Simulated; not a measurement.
# Ni4H4Cl4Ce4, r2SCAN: a self-consistent calculation at fixed positions

Program: an electronic-structure code (development build), plane waves with its own PAW datasets. The cell is disordered. It was generated, and needn't be a real material.

## Input

Lengths are in Å, energies in eV and positions fractional. Keys for the starting density, mixing and convergence are left out.

```yaml
crystal:
  lattice:
    - [7.281089, -0.268256, -1.30565]
    - [-0.200891, 6.507166, 0.130368]
    - [0.464599, -0.991079, 6.016396]
  atoms:
    - { symbol: Ni, position: [0.713262, 0.933061, 0.755668] }
    - { symbol: Ni, position: [0.743179, 0.22299, 0.521459] }
    - { symbol: Ni, position: [0.0089, 0.014726, 0.597243] }
    - { symbol: Ni, position: [0.129164, 0.671939, 0.662476] }
    - { symbol: H, position: [0.003321, 0.36584, 0.685341] }
    - { symbol: H, position: [0.852685, 0.23825, 0.828596] }
    - { symbol: H, position: [0.462302, 0.898523, 0.827088] }
    - { symbol: H, position: [0.180454, 0.420904, 0.790372] }
    - { symbol: Cl, position: [0.717442, 0.108612, 0.128013] }
    - { symbol: Cl, position: [0.394487, 0.116855, 0.010222] }
    - { symbol: Cl, position: [0.791036, 0.581112, 0.678408] }
    - { symbol: Cl, position: [0.446496, 0.62078, 0.727698] }
    - { symbol: Ce, position: [0.973116, 0.790398, 0.100279] }
    - { symbol: Ce, position: [0.577418, 0.512221, 0.225483] }
    - { symbol: Ce, position: [0.088414, 0.324232, 0.270763] }
    - { symbol: Ce, position: [0.381194, 0.963513, 0.444541] }
kpoints:
  mp_grid: { grid: [3, 3, 3], shift: [0.5, 0.5, 0.0] }
magnetization:
  spin_polarized: false
scf:
  occupations: { method: fermi_dirac }
  lower_state_search: standard
hamiltonian:
  pseudopotentials: { kind: paw }
  xc: r2scan
basis:
  ecutwfc: 500
```

## Result

- Free energy: -54136.0244 eV per cell, -3383.5015 eV per atom (its zero depends on the PAW datasets)
- Energy extrapolated to zero smearing: -54135.5118 eV per cell
- Valence electrons: 152
- k-points at the start of the run: 14
- Spin: not polarised

Electrons near each atom are the smooth valence density's integral over a sphere (radii in Å: Ni 1.38, H 0.66, Cl 1.28, Ce 1.40). The spheres may overlap, only waves up to 11 Å⁻¹ are summed, and the values aren't ionic charges.

| Atom | Electrons |
|---|---|
| Ni 1 | 17.60 |
| Ni 2 | 17.60 |
| Ni 3 | 17.43 |
| Ni 4 | 17.48 |
| H 5 | 0.52 |
| H 6 | 0.55 |
| H 7 | 0.60 |
| H 8 | 0.55 |
| Cl 9 | 6.40 |
| Cl 10 | 6.32 |
| Cl 11 | 6.36 |
| Cl 12 | 6.28 |
| Ce 13 | 9.33 |
| Ce 14 | 9.31 |
| Ce 15 | 9.32 |
| Ce 16 | 9.33 |

Long-wave Fourier components of the smooth valence density, as its integral over the cell times exp(-iG·r), in electrons:

| h k l | d, Å | Re | Im |
|---|---|---|---|
| 1 0 0 | 7.343 | 17.0 | 20.5 |
| 0 1 0 | 6.420 | 24.0 | 4.88 |
| 0 0 1 | 6.018 | -32.3 | 25.9 |
| 1 -1 0 | 5.050 | -11.2 | 7.50 |
| 1 0 -1 | 4.913 | -5.74 | -13.3 |
| 0 1 -1 | 4.767 | 16.1 | -5.84 |
| 1 1 0 | 4.642 | 20.3 | 19.9 |
| 1 0 1 | 4.433 | -21.5 | 7.38 |
| 0 1 1 | 4.091 | -30.3 | 20.1 |
| 1 1 -1 | 4.035 | -7.18 | 1.32 |
| 1 -1 1 | 3.963 | 1.02 | -8.45 |
| 1 -1 -1 | 3.780 | 26.7 | 1.31 |
| 2 0 0 | 3.672 | -4.54 | -18.9 |
| 1 1 1 | 3.398 | -44.5 | 9.90 |

This state isn't known to be the ground state.
